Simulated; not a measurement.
# NS2Cl6Sb, PBE: a self-consistent calculation at fixed positions

Program: an electronic-structure code (development build), plane waves with its own PAW datasets. The cell is disordered. It was generated, and needn't be a real material.

## Input

Lengths are in Å, energies in eV and positions fractional. Keys for the starting density, mixing and convergence are left out.

```yaml
crystal:
  lattice:
    - [6.414167, -0.609856, -0.700709]
    - [0.326969, 6.250103, -0.113501]
    - [1.047052, -0.879877, 6.639797]
  atoms:
    - { symbol: "N", position: [0.649696, 0.172641, 0.753957] }
    - { symbol: S, position: [0.465528, 0.764704, 0.642231] }
    - { symbol: S, position: [0.580291, 0.152359, 0.220541] }
    - { symbol: Cl, position: [0.247074, 0.187079, 0.657508] }
    - { symbol: Cl, position: [0.896761, 0.383278, 0.491228] }
    - { symbol: Sb, position: [0.934107, 0.817269, 0.825164] }
    - { symbol: Cl, position: [0.201355, 0.8648, 0.284925] }
    - { symbol: Cl, position: [0.396852, 0.494339, 0.016415] }
    - { symbol: Cl, position: [0.949016, 0.350643, 0.004767] }
    - { symbol: Cl, position: [0.751737, 0.722954, 0.269147] }
kpoints:
  mp_grid: { grid: [3, 3, 3], shift: [0.0, 0.5, 0.0] }
magnetization:
  spin_polarized: false
scf:
  occupations: { method: fermi_dirac }
  lower_state_search: "off"
hamiltonian:
  pseudopotentials: { kind: paw }
  xc: pbe
basis:
  ecutwfc: 420
```

## Result

- Free energy: -15137.3708 eV per cell, -1513.7371 eV per atom (its zero depends on the PAW datasets)
- Energy extrapolated to zero smearing: -15137.1417 eV per cell
- Valence electrons: 74
- k-points at the start of the run: 14
- Spin: not polarised

Electrons near each atom are the smooth valence density's integral over a sphere (radii in Å: N 1.02, S 1.32, Cl 1.28, Sb 1.40). The spheres may overlap, only waves up to 11 Å⁻¹ are summed, and the values aren't ionic charges.

| Atom | Electrons |
|---|---|
| N 1 | 4.02 |
| S 2 | 4.71 |
| S 3 | 4.63 |
| Cl 4 | 5.93 |
| Cl 5 | 5.93 |
| Sb 6 | 12.45 |
| Cl 7 | 5.94 |
| Cl 8 | 5.91 |
| Cl 9 | 5.96 |
| Cl 10 | 5.94 |

Long-wave Fourier components of the smooth valence density, as its integral over the cell times exp(-iG·r), in electrons:

| h k l | d, Å | Re | Im |
|---|---|---|---|
| 0 0 1 | 6.703 | 4.42 | 6.96 |
| 1 0 0 | 6.466 | 7.53 | 6.23 |
| 0 1 0 | 6.195 | 1.84 | 4.23 |
| 0 1 -1 | 4.897 | -4.50 | -2.44 |
| 1 0 1 | 4.785 | 2.57 | 7.51 |
| 1 -1 0 | 4.548 | 1.54 | -6.75 |
| 1 0 -1 | 4.533 | 2.99 | -3.85 |
| 1 1 0 | 4.403 | -1.64 | 3.12 |
| 0 1 1 | 4.267 | -2.95 | 5.65 |
| 1 -1 1 | 4.032 | 5.40 | 8.16 |
| 1 1 -1 | 3.787 | 12.0 | 12.8 |
| 1 1 1 | 3.582 | -3.05 | 10.4 |
| 1 -1 -1 | 3.542 | 5.24 | -5.03 |
| 0 0 2 | 3.352 | -9.55 | 2.31 |

This state isn't known to be the ground state.
